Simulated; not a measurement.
# Ce2Fe4Tm2Pt4, a composed functional: a self-consistent calculation at fixed positions

Program: an electronic-structure code (development build), plane waves with its own PAW datasets. The cell is a stack of two films. It was generated, and needn't be a real material.

## Input

Lengths are in Å, energies in eV and positions fractional. Keys for the starting density, mixing and convergence are left out.

```yaml
crystal:
  lattice:
    - [5.275871, 0.012539, -0.062191]
    - [2.627076, -4.670789, 0.034445]
    - [-0.110703, -0.134714, 9.604726]
  atoms:
    - { symbol: Ce, position: [0.179263, 0.716081, 0.240323] }
    - { symbol: Ce, position: [0.484782, 0.020595, 0.388294] }
    - { symbol: Fe, position: [0.715065, 0.175624, 0.084897] }
    - { symbol: Fe, position: [0.631856, 0.722804, 0.104629] }
    - { symbol: Fe, position: [0.862565, 0.389337, 0.30796] }
    - { symbol: Fe, position: [0.167699, 0.240333, 0.110789] }
    - { symbol: Tm, position: [0.90882, 0.648472, 0.619709] }
    - { symbol: Tm, position: [0.247097, 0.941897, 0.729306] }
    - { symbol: Pt, position: [0.696543, 0.506751, 0.894719] }
    - { symbol: Pt, position: [0.591361, 0.295434, 0.678901] }
    - { symbol: Pt, position: [0.229339, 0.428808, 0.883207] }
    - { symbol: Pt, position: [0.684302, 0.942393, 0.909995] }
kpoints:
  mp_grid: { grid: [4, 4, 2], shift: [0.0, 0.5, 0.0] }
magnetization:
  spin_polarized: false
scf:
  occupations: { method: fermi_dirac, width: 0.0325 }
  lower_state_search: standard
hamiltonian:
  pseudopotentials: { kind: paw }
  xc: { exchange: r2scan, correlation: pbesol }
basis:
  ecutwfc: 500
```

## Result

- Free energy: -107222.3462 eV per cell, -8935.1955 eV per atom (its zero depends on the PAW datasets)
- Energy extrapolated to zero smearing: -107222.2648 eV per cell
- Valence electrons: 206
- k-points at the start of the run: 16
- Spin: not polarised

Electrons near each atom are the smooth valence density's integral over a sphere (radii in Å: Ce 1.40, Fe 1.40, Tm 1.40, Pt 1.40). The spheres may overlap, only waves up to 11 Å⁻¹ are summed, and the values aren't ionic charges.

| Atom | Electrons |
|---|---|
| Ce 1 | 9.43 |
| Ce 2 | 9.39 |
| Fe 3 | 16.12 |
| Fe 4 | 16.18 |
| Fe 5 | 15.55 |
| Fe 6 | 15.74 |
| Tm 7 | 20.96 |
| Tm 8 | 20.96 |
| Pt 9 | 17.55 |
| Pt 10 | 17.11 |
| Pt 11 | 17.25 |
| Pt 12 | 17.63 |

Long-wave Fourier components of the smooth valence density, as its integral over the cell times exp(-iG·r), in electrons:

| h k l | d, Å | Re | Im |
|---|---|---|---|
| 0 0 1 | 9.600 | 38.6 | 23.9 |
| 0 0 2 | 4.800 | -19.7 | -16.9 |
| 0 1 0 | 4.676 | -11.5 | -6.98 |
| 1 0 0 | 4.603 | -5.27 | 26.0 |
| 1 1 0 | 4.586 | -24.6 | -11.5 |
| 0 1 1 | 4.251 | -11.4 | -11.2 |
| 1 0 -1 | 4.206 | -22.4 | 17.0 |
| 0 1 -1 | 4.158 | 12.6 | -12.1 |
| 1 1 -1 | 4.149 | 11.6 | -4.59 |
| 1 1 1 | 4.128 | -19.1 | 1.03 |
| 1 0 1 | 4.096 | -8.23 | 1.05 |
| 0 1 2 | 3.397 | 1.68 | -8.26 |
| 1 0 -2 | 3.380 | -10.7 | 31.8 |
| 1 1 -2 | 3.327 | -20.7 | 19.1 |

This state isn't known to be the ground state.
